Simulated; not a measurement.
# GeBaP2O8, PBE with spin-orbit coupling: a self-consistent calculation at fixed positions

Program: an electronic-structure code (development build), plane waves with its own PAW datasets. The cell matches entry 1563126 of the Crystallography Open Database, at 1.019 times its volume per atom.

## Input

Lengths are in Å, energies in eV and positions fractional. Keys for the starting density, mixing and convergence are left out.

```yaml
crystal:
  lattice:
    - [4.008986, 2.554055, 0.0]
    - [4.008986, -2.554055, 0.0]
    - [0.670454, 0.0, -7.734856]
  atoms:
    - { symbol: Ge, position: [0.0, 0.0, 0.0] }
    - { symbol: Ba, position: [0.0, 0.0, 0.5] }
    - { symbol: P, position: [0.36962, 0.36962, 0.80495] }
    - { symbol: P, position: [0.63038, 0.63038, 0.19505] }
    - { symbol: O, position: [0.2314, 0.2314, 0.9527] }
    - { symbol: O, position: [0.7686, 0.7686, 0.0473] }
    - { symbol: O, position: [0.3175, 0.3175, 0.6172] }
    - { symbol: O, position: [0.6825, 0.6825, 0.3828] }
    - { symbol: O, position: [0.7288, 0.2294, 0.826] }
    - { symbol: O, position: [0.7706, 0.2712, 0.174] }
    - { symbol: O, position: [0.2712, 0.7706, 0.174] }
    - { symbol: O, position: [0.2294, 0.7288, 0.826] }
kpoints:
  mp_grid: { grid: [4, 4, 3], shift: [0.5, 0.5, 0.0] }
magnetization:
  noncollinear: true
  spin_orbit: true
scf:
  occupations: { method: fermi_dirac, width: 0.0205 }
hamiltonian:
  pseudopotentials: { kind: paw_fr }
  xc: pbe
basis:
  ecutwfc: 420
```

## Result

- Free energy: -16308.2628 eV per cell, -1359.0219 eV per atom (its zero depends on the PAW datasets)
- Energy extrapolated to zero smearing: -16308.2628 eV per cell
- Valence electrons: 82
- k-points at the start of the run: 16
- Spin: spinor wavefunctions, with every site's spin moment under 0.01 μB

Electrons near each atom are the smooth valence density's integral over a sphere (radii in Å: Ge 1.40, Ba 1.40, P 1.39, O 0.95). The spheres may overlap, only waves up to 11 Å⁻¹ are summed, and the values aren't ionic charges.

| Atom | Electrons |
|---|---|
| Ge 1 | 14.55 |
| Ba 2 | 7.33 |
| P 3 | 9.53 |
| P 4 | 9.53 |
| O 5 | 5.97 |
| O 6 | 5.97 |
| O 7 | 5.85 |
| O 8 | 5.85 |
| O 9 | 5.94 |
| O 10 | 5.94 |
| O 11 | 5.94 |
| O 12 | 5.94 |

Long-wave Fourier components of the smooth valence density, as its integral over the cell times exp(-iG·r), in electrons:

| h k l | d, Å | Re | Im |
|---|---|---|---|
| 0 0 1 | 7.735 | 20.5 | 0.00 |
| 0 1 0 | 4.303 | 9.81 | 0.00 |
| 1 0 0 | 4.303 | 9.81 | 0.00 |
| 1 1 0 | 3.994 | 18.5 | 0.00 |
| 0 0 2 | 3.867 | 9.65 | 0.00 |
| 0 1 1 | 3.837 | 21.2 | 0.00 |
| 1 0 1 | 3.837 | 21.2 | 0.00 |
| 0 1 -1 | 3.688 | -3.29 | 0.00 |
| 1 0 -1 | 3.688 | -3.29 | 0.00 |
| 1 1 1 | 3.681 | -3.08 | 0.00 |
| 1 1 -1 | 3.430 | 22.3 | 0.00 |
| 0 1 2 | 2.946 | 12.7 | 0.00 |
| 1 0 2 | 2.946 | 12.7 | 0.00 |
| 1 1 2 | 2.907 | -2.63 | 0.00 |

This state isn't known to be the ground state.
